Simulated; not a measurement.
# NdTi5Au, PBE: a self-consistent calculation at fixed positions

Program: an electronic-structure code (development build), plane waves with its own PAW datasets. The cell is a known structure type with other elements put in, at an estimated volume. It was generated, and needn't be a real material.

## Input

Lengths are in Å, energies in eV and positions fractional. Keys for the starting density, mixing and convergence are left out.

```yaml
crystal:
  lattice:
    - [4.19908856, 0.0, 0.0]
    - [0.0, 4.19908856, 0.0]
    - [0.0, 0.0, 6.56077267]
  atoms:
    - { symbol: Nd, position: [0.0, 0.0, 0.0] }
    - { symbol: Ti, position: [0.0, 0.5, 0.313] }
    - { symbol: Ti, position: [0.5, 0.0, 0.313] }
    - { symbol: Ti, position: [0.0, 0.5, 0.687] }
    - { symbol: Ti, position: [0.5, 0.0, 0.687] }
    - { symbol: Ti, position: [0.5, 0.5, 0.0] }
    - { symbol: Au, position: [0.0, 0.0, 0.5] }
kpoints:
  mp_grid: { grid: [4, 4, 3], shift: [0.5, 0.5, 0.5] }
magnetization:
  spin_polarized: true
scf:
  occupations: { method: fermi_dirac, width: 0.0126 }
hamiltonian:
  pseudopotentials: { kind: paw }
  xc: pbe
basis:
  ecutwfc: 420
```

## Result

- Free energy: -32974.3576 eV per cell, -4710.6225 eV per atom (its zero depends on the PAW datasets)
- Energy extrapolated to zero smearing: -32974.3548 eV per cell
- Valence electrons: 93
- k-points at the start of the run: 24 (the crystal's symmetry wasn't imposed)
- Spin: collinear
- Total spin moment of the cell: about 3.1 μB

Electrons near each atom are the smooth valence density's integral over a sphere (radii in Å: Nd 1.40, Ti 1.40, Au 1.40). The spheres may overlap, only waves up to 11 Å⁻¹ are summed, and the values aren't ionic charges. The spin moments are the program's own, from other spheres that don't overlap.

| Atom | Electrons | Spin moment, μB |
|---|---|---|
| Nd 1 | 12.06 | 3.04 |
| Ti 2 | 11.39 | -0.04 |
| Ti 3 | 11.39 | -0.04 |
| Ti 4 | 11.39 | -0.04 |
| Ti 5 | 11.39 | -0.04 |
| Ti 6 | 11.00 | 0.06 |
| Au 7 | 18.82 | -0.01 |

Long-wave Fourier components of the smooth valence density, as its integral over the cell times exp(-iG·r), in electrons:

| h k l | d, Å | Re | Im |
|---|---|---|---|
| 0 0 1 | 6.561 | -11.0 | 0.00 |
| 0 1 0 | 4.199 | 14.7 | 0.00 |
| 1 0 0 | 4.199 | 14.7 | 0.00 |
| 0 1 1 | 3.537 | -13.5 | 0.00 |
| 0 1 -1 | 3.537 | -13.5 | 0.00 |
| 1 0 1 | 3.537 | -13.5 | 0.00 |
| 1 0 -1 | 3.537 | -13.5 | 0.00 |
| 0 0 2 | 3.280 | 5.57 | 0.00 |
| 1 1 0 | 2.969 | -3.76 | 0.00 |
| 1 -1 0 | 2.969 | -3.76 | 0.00 |
| 1 1 1 | 2.705 | 12.2 | 0.00 |
| 1 1 -1 | 2.705 | 12.2 | 0.00 |
| 1 -1 1 | 2.705 | 12.2 | 0.00 |
| 1 -1 -1 | 2.705 | 12.2 | 0.00 |

This state isn't known to be the ground state. An open f shell has many self-consistent states, and a run often ends in a higher one.
